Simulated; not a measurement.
# Bi4I4S4, a composed functional: a self-consistent calculation at fixed positions

Program: an electronic-structure code (development build), plane waves with its own PAW datasets. The cell is disordered. It was generated, and needn't be a real material.

## Input

Lengths are in Å, energies in eV and positions fractional. Keys for the starting density, mixing and convergence are left out.

```yaml
crystal:
  lattice:
    - [7.485584, 0.470553, -0.082254]
    - [-0.174325, 7.026677, -0.077684]
    - [-0.013314, 0.316877, 7.231708]
  atoms:
    - { symbol: Bi, position: [0.963333, 0.993854, 0.811947] }
    - { symbol: Bi, position: [0.482257, 0.563176, 0.835416] }
    - { symbol: Bi, position: [0.363966, 0.897962, 0.505497] }
    - { symbol: Bi, position: [0.101819, 0.263556, 0.32217] }
    - { symbol: I, position: [0.707596, 0.231388, 0.101073] }
    - { symbol: I, position: [0.648892, 0.247235, 0.54723] }
    - { symbol: I, position: [0.992164, 0.46122, 0.72516] }
    - { symbol: I, position: [0.939357, 0.802932, 0.40631] }
    - { symbol: S, position: [0.820705, 0.657475, 0.04726] }
    - { symbol: S, position: [0.336099, 0.108567, 0.988641] }
    - { symbol: S, position: [0.531183, 0.575474, 0.275238] }
    - { symbol: S, position: [0.189223, 0.644758, 0.117046] }
kpoints:
  mp_grid: { grid: [3, 3, 3], shift: [0.5, 0.0, 0.5] }
magnetization:
  spin_polarized: false
scf:
  occupations: { method: gaussian, width: 0.0164 }
  lower_state_search: "off"
hamiltonian:
  pseudopotentials: { kind: paw }
  xc: { exchange: r2scan, correlation: pbesol }
basis:
  ecutwfc: 500
```

## Result

- Free energy: -83482.9594 eV per cell, -6956.9133 eV per atom (its zero depends on the PAW datasets)
- Energy extrapolated to zero smearing: -83482.9594 eV per cell
- Valence electrons: 152
- k-points at the start of the run: 14
- Spin: not polarised

Electrons near each atom are the smooth valence density's integral over a sphere (radii in Å: Bi 1.40, I 1.40, S 1.32). The spheres may overlap, only waves up to 11 Å⁻¹ are summed, and the values aren't ionic charges.

| Atom | Electrons |
|---|---|
| Bi 1 | 12.49 |
| Bi 2 | 12.47 |
| Bi 3 | 12.57 |
| Bi 4 | 12.48 |
| I 5 | 15.04 |
| I 6 | 15.07 |
| I 7 | 15.08 |
| I 8 | 15.05 |
| S 9 | 5.06 |
| S 10 | 5.01 |
| S 11 | 5.02 |
| S 12 | 5.01 |

Long-wave Fourier components of the smooth valence density, as its integral over the cell times exp(-iG·r), in electrons:

| h k l | d, Å | Re | Im |
|---|---|---|---|
| 1 0 0 | 7.495 | 14.4 | 13.8 |
| 0 0 1 | 7.234 | -11.2 | 4.17 |
| 0 1 0 | 7.020 | -4.00 | -11.8 |
| 1 0 -1 | 5.235 | -3.77 | 3.59 |
| 1 1 0 | 5.225 | 20.7 | 2.06 |
| 1 0 1 | 5.176 | -5.39 | 5.31 |
| 0 1 1 | 5.124 | -13.1 | -11.9 |
| 1 -1 0 | 5.028 | -10.5 | -8.60 |
| 0 1 -1 | 4.957 | -8.16 | 2.63 |
| 1 1 1 | 4.270 | 12.8 | 5.34 |
| 1 1 -1 | 4.202 | 3.84 | -3.82 |
| 1 -1 -1 | 4.191 | 13.9 | 10.8 |
| 1 -1 1 | 4.069 | 6.10 | 5.81 |
| 2 0 0 | 3.747 | 22.5 | 0.80 |

This state isn't known to be the ground state.
